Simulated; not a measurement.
# Nb2Cu4S8K2, PBE +U: a self-consistent calculation at fixed positions

Program: an electronic-structure code (development build), plane waves with its own PAW datasets. The cell is a known structure type with other elements put in, at an estimated volume. It was generated, and needn't be a real material.

## Input

Lengths are in Å, energies in eV and positions fractional. Keys for the starting density, mixing and convergence are left out.

```yaml
crystal:
  lattice:
    - [-7.337432, 0.0, 0.0]
    - [0.0, 0.0, 5.435171]
    - [0.0, 9.017508, 2.717585]
  atoms:
    - { symbol: Nb, position: [0.75, 0.38882, 0.22198] }
    - { symbol: Nb, position: [0.25, 0.6108, 0.77802] }
    - { symbol: Cu, position: [0.0, 0.47897, 0.0] }
    - { symbol: Cu, position: [0.5, 0.47897, 0.0] }
    - { symbol: S, position: [0.75, 0.74251, 0.00736] }
    - { symbol: S, position: [0.25, 0.74987, 0.99264] }
    - { symbol: K, position: [0.75, 0.92936, 0.63428] }
    - { symbol: K, position: [0.25, 0.56364, 0.36572] }
    - { symbol: S, position: [0.75, 0.53668, 0.42704] }
    - { symbol: S, position: [0.25, 0.96372, 0.57296] }
    - { symbol: Cu, position: [0.75, 0.89225, 0.2155] }
    - { symbol: Cu, position: [0.25, 0.10775, 0.7845] }
    - { symbol: S, position: [0.00761, 0.14145, 0.21846] }
    - { symbol: S, position: [0.99239, 0.35991, 0.78154] }
    - { symbol: S, position: [0.49239, 0.14145, 0.21846] }
    - { symbol: S, position: [0.50761, 0.35991, 0.78154] }
kpoints:
  mp_grid: { grid: [3, 4, 2], shift: [0.0, 0.5, 0.0] }
magnetization:
  spin_polarized: false
scf:
  occupations: { method: fermi_dirac, width: 0.0415 }
  lower_state_search: "off"
hamiltonian:
  pseudopotentials: { kind: paw }
  xc: pbe
  hubbard:
    projectors: all-electron-ortho-atomic
    sites:
      - { species: Cu, l: d, u_eff: 3.97 }
      - { species: Nb, l: d, u_eff: 3.76 }
basis:
  ecutwfc: 420
```

## Result

- Free energy: -45899.8266 eV per cell, -2868.7392 eV per atom (its zero depends on the PAW datasets)
- Energy extrapolated to zero smearing: -45899.8266 eV per cell
- Valence electrons: 168
- k-points at the start of the run: 8
- Spin: not polarised

Electrons near each atom are the smooth valence density's integral over a sphere (radii in Å: Nb 1.40, Cu 1.40, S 1.32, K 1.40). The spheres may overlap, only waves up to 11 Å⁻¹ are summed, and the values aren't ionic charges.

| Atom | Electrons |
|---|---|
| Nb 1 | 11.65 |
| Nb 2 | 11.65 |
| Cu 3 | 18.89 |
| Cu 4 | 18.89 |
| S 5 | 5.47 |
| S 6 | 5.47 |
| K 7 | 7.80 |
| K 8 | 7.80 |
| S 9 | 5.40 |
| S 10 | 5.40 |
| Cu 11 | 18.88 |
| Cu 12 | 18.88 |
| S 13 | 5.43 |
| S 14 | 5.43 |
| S 15 | 5.43 |
| S 16 | 5.43 |

Eigenvalues of the Hubbard occupation matrices (for one spin):

- Nb 1 4d: 0.37 0.39 0.41 0.43 0.43
- Nb 2 4d: 0.37 0.39 0.41 0.43 0.43
- Cu 3 3d: 0.96 0.97 0.99 0.99 0.99
- Cu 4 3d: 0.96 0.97 0.99 0.99 0.99
- Cu 11 3d: 0.96 0.97 0.99 0.99 0.99
- Cu 12 3d: 0.96 0.97 0.99 0.99 0.99

Long-wave Fourier components of the smooth valence density, as its integral over the cell times exp(-iG·r), in electrons:

| h k l | d, Å | Re | Im |
|---|---|---|---|
| 0 0 1 | 9.018 | 43.3 | 0.00 |
| 1 0 1 | 5.691 | 47.7 | 0.00 |
| 1 0 -1 | 5.691 | -47.7 | 0.00 |
| 0 1 0 | 5.204 | -23.2 | -1.81 |
| 0 1 1 | 5.204 | -23.2 | -1.81 |
| 0 0 2 | 4.509 | -18.0 | 0.00 |
| 1 1 0 | 4.245 | -9.29 | 3.09 |
| 1 1 1 | 4.245 | 9.29 | -3.09 |
| 1 -1 0 | 4.245 | 9.29 | 3.09 |
| 1 -1 -1 | 4.245 | -9.29 | -3.09 |
| 0 1 2 | 4.032 | -37.7 | -6.22 |
| 0 1 -1 | 4.032 | -37.7 | -6.22 |
| 1 0 2 | 3.841 | 25.8 | 0.00 |
| 1 0 -2 | 3.841 | -25.8 | 0.00 |

This state isn't known to be the ground state.
